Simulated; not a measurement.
# SH2, a composed functional: a self-consistent calculation at fixed positions

Program: an electronic-structure code (development build), plane waves with its own PAW datasets. The system is an isolated atom, molecule or cluster in a periodic box.

## Input

Lengths are in Å, energies in eV and positions fractional. Keys for the starting density, mixing and convergence are left out.

```yaml
crystal:
  lattice:
    - [10.256796, 0.0, 0.0]
    - [0.0, 11.096439, 0.0]
    - [0.0, 0.0, 9.716859]
  atoms:
    - { symbol: S, position: [0.447915413, 0.536833847, 0.472804774] }
    - { symbol: H, position: [0.452711512, 0.414022641, 0.518908296] }
    - { symbol: H, position: [0.552084587, 0.585977359, 0.527195226] }
kpoints:
  mp_grid: { grid: [1, 1, 1], shift: [0.0, 0.0, 0.0] }
magnetization:
  spin_polarized: false
scf:
  occupations: { method: fermi_dirac }
  lower_state_search: "off"
hamiltonian:
  pseudopotentials: { kind: paw }
  xc: { exchange: slater, correlation: none }
basis:
  ecutwfc: 420
```

## Result

- Free energy: -864.0769 eV per cell, -288.0256 eV per atom (its zero depends on the PAW datasets)
- Energy extrapolated to zero smearing: -864.0769 eV per cell
- Valence electrons: 8
- k-points at the start of the run: 1
- Spin: not polarised

Electrons near each atom are the smooth valence density's integral over a sphere (radii in Å: S 1.32, H 0.66). The spheres may overlap, only waves up to 11 Å⁻¹ are summed, and the values aren't ionic charges.

| Atom | Electrons |
|---|---|
| S 1 | 5.51 |
| H 2 | 0.65 |
| H 3 | 0.76 |

Long-wave Fourier components of the smooth valence density, as its integral over the cell times exp(-iG·r), in electrons:

| h k l | d, Å | Re | Im |
|---|---|---|---|
| 0 1 0 | 11.096 | -7.18 | 1.34 |
| 1 0 0 | 10.257 | -7.07 | -1.83 |
| 0 0 1 | 9.717 | -7.25 | -0.72 |
| 1 1 0 | 7.532 | 6.54 | 0.51 |
| 1 -1 0 | 7.532 | 6.15 | 2.83 |
| 0 1 1 | 7.310 | 6.67 | -0.52 |
| 0 1 -1 | 7.310 | 6.34 | -1.89 |
| 1 0 1 | 7.054 | 6.17 | 2.29 |
| 1 0 -1 | 7.054 | 6.66 | 1.01 |
| 1 1 1 | 5.953 | -5.84 | -1.15 |
| 1 1 -1 | 5.953 | -6.00 | 0.23 |
| 1 -1 1 | 5.953 | -5.23 | -3.07 |
| 1 -1 -1 | 5.953 | -5.97 | -2.02 |
| 0 2 0 | 5.548 | 5.12 | -2.17 |

This state isn't known to be the ground state.
